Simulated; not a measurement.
# Si2Mn2Tb, PBE +U: a self-consistent calculation at fixed positions

Program: an electronic-structure code (development build), plane waves with its own PAW datasets. The cell is strained, with displaced atoms. It was generated, and needn't be a real material.

## Input

Lengths are in Å, energies in eV and positions fractional. Keys for the starting density, mixing and convergence are left out.

```yaml
crystal:
  lattice:
    - [0.013432, 3.976338, 0.002742]
    - [3.982888, 0.013432, 0.015384]
    - [1.977672, 1.991233, -5.27438]
  atoms:
    - { symbol: Si, position: [0.364975, 0.371283, 0.253345], spin: 0.0 }
    - { symbol: Si, position: [0.620651, 0.609849, 0.745228], spin: 0.0 }
    - { symbol: Mn, position: [0.752733, 0.241682, 0.499821], spin: 4.5 }
    - { symbol: Mn, position: [0.254037, 0.760375, 0.488988], spin: 4.5 }
    - { symbol: Tb, position: [0.007428, 0.98463, 0.990196], spin: 6.0 }
kpoints:
  mp_grid: { grid: [5, 5, 4], shift: [0.5, 0.5, 0.0] }
magnetization:
  spin_polarized: true
scf:
  occupations: { method: fermi_dirac }
hamiltonian:
  pseudopotentials: { kind: paw }
  xc: pbe
  hubbard:
    projectors: all-electron-ortho-atomic
    sites:
      - { species: Mn, l: d, u: 3.12, j: 0.76 }
      - { species: Tb, l: f, u: 6.22, j: 0.58 }
basis:
  ecutwfc: 420
```

## Result

- Free energy: -19011.9347 eV per cell, -3802.3869 eV per atom (its zero depends on the PAW datasets)
- Energy extrapolated to zero smearing: -19011.9013 eV per cell
- Valence electrons: 57
- k-points at the start of the run: 51
- Spin: collinear
- Total spin moment of the cell: about 10.1 μB

Electrons near each atom are the smooth valence density's integral over a sphere (radii in Å: Si 1.40, Mn 1.40, Tb 1.40). The spheres may overlap, only waves up to 11 Å⁻¹ are summed, and the values aren't ionic charges. The spin moments are the program's own, from other spheres that don't overlap.

| Atom | Electrons | Spin moment, μB |
|---|---|---|
| Si 1 | 3.73 | -0.10 |
| Si 2 | 3.69 | -0.10 |
| Mn 3 | 14.74 | 0.58 |
| Mn 4 | 14.69 | 3.24 |
| Tb 5 | 16.68 | 6.09 |

Long-wave Fourier components of the smooth valence density, as its integral over the cell times exp(-iG·r), in electrons:

| h k l | d, Å | Re | Im |
|---|---|---|---|
| 0 0 1 | 5.283 | -10.8 | 0.04 |
| 0 1 0 | 3.736 | 12.0 | 1.10 |
| 1 0 0 | 3.723 | 10.7 | -0.71 |
| 1 0 1 | 3.720 | 10.1 | 0.03 |
| 0 1 1 | 3.717 | 10.2 | 1.96 |
| 1 1 1 | 2.824 | -7.36 | 1.28 |
| 1 -1 0 | 2.804 | -7.39 | -1.28 |
| 0 1 -1 | 2.649 | 9.55 | 0.52 |
| 0 0 2 | 2.642 | 27.6 | 2.59 |
| 1 0 -1 | 2.638 | 12.0 | -1.11 |
| 1 0 2 | 2.635 | 12.5 | 0.92 |
| 0 1 2 | 2.628 | 10.9 | 2.29 |
| 1 1 0 | 2.497 | 27.9 | -0.03 |
| 1 1 2 | 2.483 | 27.6 | 2.41 |

This state isn't known to be the ground state. An open f shell has many self-consistent states, and a run often ends in a higher one.
